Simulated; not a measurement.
# ReO5YSr2, a composed functional: a self-consistent calculation at fixed positions

Program: an electronic-structure code (development build), plane waves with its own PAW datasets. The cell is a crystal's, with a point defect. It was generated, and needn't be a real material.

## Input

Lengths are in Å, energies in eV and positions fractional. Keys for the starting density, mixing and convergence are left out.

```yaml
crystal:
  lattice:
    - [-0.103179, 4.357214, 4.111478]
    - [4.107853, -0.128128, 4.136427]
    - [4.038355, 4.312665, -0.05863]
  atoms:
    - { symbol: Re, position: [0.973806, 0.029321, 0.013309] }
    - { symbol: O, position: [0.740018, 0.257918, 0.219319] }
    - { symbol: O, position: [0.249467, 0.702134, 0.758195] }
    - { symbol: O, position: [0.785736, 0.230073, 0.764279] }
    - { symbol: O, position: [0.23431, 0.250748, 0.770333] }
    - { symbol: O, position: [0.737772, 0.753071, 0.248962] }
    - { symbol: "Y", position: [0.526036, 0.503803, 0.450655] }
    - { symbol: Sr, position: [0.268985, 0.242799, 0.203179] }
    - { symbol: Sr, position: [0.697735, 0.786809, 0.753438] }
kpoints:
  mp_grid: { grid: [4, 4, 4], shift: [0.0, 0.0, 0.0] }
magnetization:
  spin_polarized: false
scf:
  occupations: { method: tetrahedron }
  lower_state_search: "off"
hamiltonian:
  pseudopotentials: { kind: paw }
  xc: { exchange: rpbe, correlation: pbe }
basis:
  ecutwfc: 420
```

## Result

- Free energy: -24689.1942 eV per cell, -2743.2438 eV per atom (its zero depends on the PAW datasets)
- Valence electrons: 76
- k-points at the start of the run: 36
- Spin: not polarised

Electrons near each atom are the smooth valence density's integral over a sphere (radii in Å: Re 1.40, O 0.95, Y 1.40, Sr 1.40). The spheres may overlap, only waves up to 11 Å⁻¹ are summed, and the values aren't ionic charges.

| Atom | Electrons |
|---|---|
| Re 1 | 14.07 |
| O 2 | 5.88 |
| O 3 | 5.60 |
| O 4 | 5.67 |
| O 5 | 5.66 |
| O 6 | 5.74 |
| Y 7 | 9.64 |
| Sr 8 | 7.99 |
| Sr 9 | 7.97 |

Long-wave Fourier components of the smooth valence density, as its integral over the cell times exp(-iG·r), in electrons:

| h k l | d, Å | Re | Im |
|---|---|---|---|
| 0 1 0 | 4.954 | 4.19 | -7.54 |
| 1 0 0 | 4.920 | 1.44 | 7.91 |
| 0 0 1 | 4.852 | 8.69 | 2.49 |
| 1 1 1 | 4.763 | 2.76 | 3.06 |
| 1 0 1 | 4.396 | 21.5 | 1.74 |
| 1 1 0 | 4.153 | 10.2 | -1.35 |
| 0 1 1 | 4.122 | 10.6 | -3.94 |
| 1 -1 0 | 3.070 | 17.7 | 7.07 |
| 0 1 -1 | 3.049 | 17.5 | -5.63 |
| 2 1 1 | 2.989 | 17.6 | 5.68 |
| 1 1 2 | 2.948 | 16.9 | 1.29 |
| 1 0 -1 | 2.938 | 7.41 | -2.33 |
| 1 2 1 | 2.913 | 8.79 | -4.63 |
| 1 -1 1 | 2.664 | -3.38 | -3.13 |

This state isn't known to be the ground state.
